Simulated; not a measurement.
# YO2Sn2, a composed functional: a self-consistent calculation at fixed positions

Program: an electronic-structure code (development build), plane waves with its own PAW datasets. The cell is a known structure type with other elements put in, at an estimated volume. It was generated, and needn't be a real material.

## Input

Lengths are in Å, energies in eV and positions fractional. Keys for the starting density, mixing and convergence are left out.

```yaml
crystal:
  lattice:
    - [0.0, 4.268393, 0.0]
    - [4.268393, 0.0, 0.0]
    - [2.134196, 2.134196, -5.092063]
  atoms:
    - { symbol: "Y", position: [0.0, 0.0, 0.0] }
    - { symbol: O, position: [0.75, 0.25, 0.5] }
    - { symbol: O, position: [0.25, 0.75, 0.5] }
    - { symbol: Sn, position: [0.375, 0.375, 0.25] }
    - { symbol: Sn, position: [0.625, 0.625, 0.75] }
kpoints:
  mp_grid: { grid: [5, 5, 4], shift: [0.0, 0.0, 0.0] }
magnetization:
  spin_polarized: false
scf:
  occupations: { method: fermi_dirac }
  lower_state_search: "off"
hamiltonian:
  pseudopotentials: { kind: paw }
  xc:
    exchange: { pbe: { weight: 1.0, kappa: 0.931, mu: 0.2092 } }
    correlation: pbe
basis:
  ecutwfc: 420
```

## Result

- Free energy: -17010.8964 eV per cell, -3402.1793 eV per atom (its zero depends on the PAW datasets)
- Energy extrapolated to zero smearing: -17010.8475 eV per cell
- Valence electrons: 51
- k-points at the start of the run: 33
- Spin: not polarised

Electrons near each atom are the smooth valence density's integral over a sphere (radii in Å: Y 1.40, O 0.95, Sn 1.40). The spheres may overlap, only waves up to 11 Å⁻¹ are summed, and the values aren't ionic charges.

| Atom | Electrons |
|---|---|
| Y 1 | 8.78 |
| O 2 | 5.48 |
| O 3 | 5.48 |
| Sn 4 | 12.25 |
| Sn 5 | 12.25 |

Long-wave Fourier components of the smooth valence density, as its integral over the cell times exp(-iG·r), in electrons:

| h k l | d, Å | Re | Im |
|---|---|---|---|
| 0 0 1 | 5.092 | -2.73 | 0.00 |
| 0 1 0 | 3.937 | -7.36 | 0.00 |
| 1 0 0 | 3.937 | -7.36 | 0.00 |
| 0 1 1 | 3.937 | -7.36 | 0.00 |
| 1 0 1 | 3.937 | -7.36 | 0.00 |
| 1 1 1 | 3.018 | 12.4 | 0.00 |
| 1 -1 0 | 3.018 | 12.4 | 0.00 |
| 0 1 2 | 2.657 | 14.7 | 0.00 |
| 0 1 -1 | 2.657 | 14.7 | 0.00 |
| 1 0 2 | 2.657 | 14.7 | 0.00 |
| 1 0 -1 | 2.657 | 14.7 | 0.00 |
| 1 1 0 | 2.596 | 12.4 | 0.00 |
| 1 1 2 | 2.596 | 12.4 | 0.00 |
| 1 -1 1 | 2.596 | 12.4 | 0.00 |

This state isn't known to be the ground state.
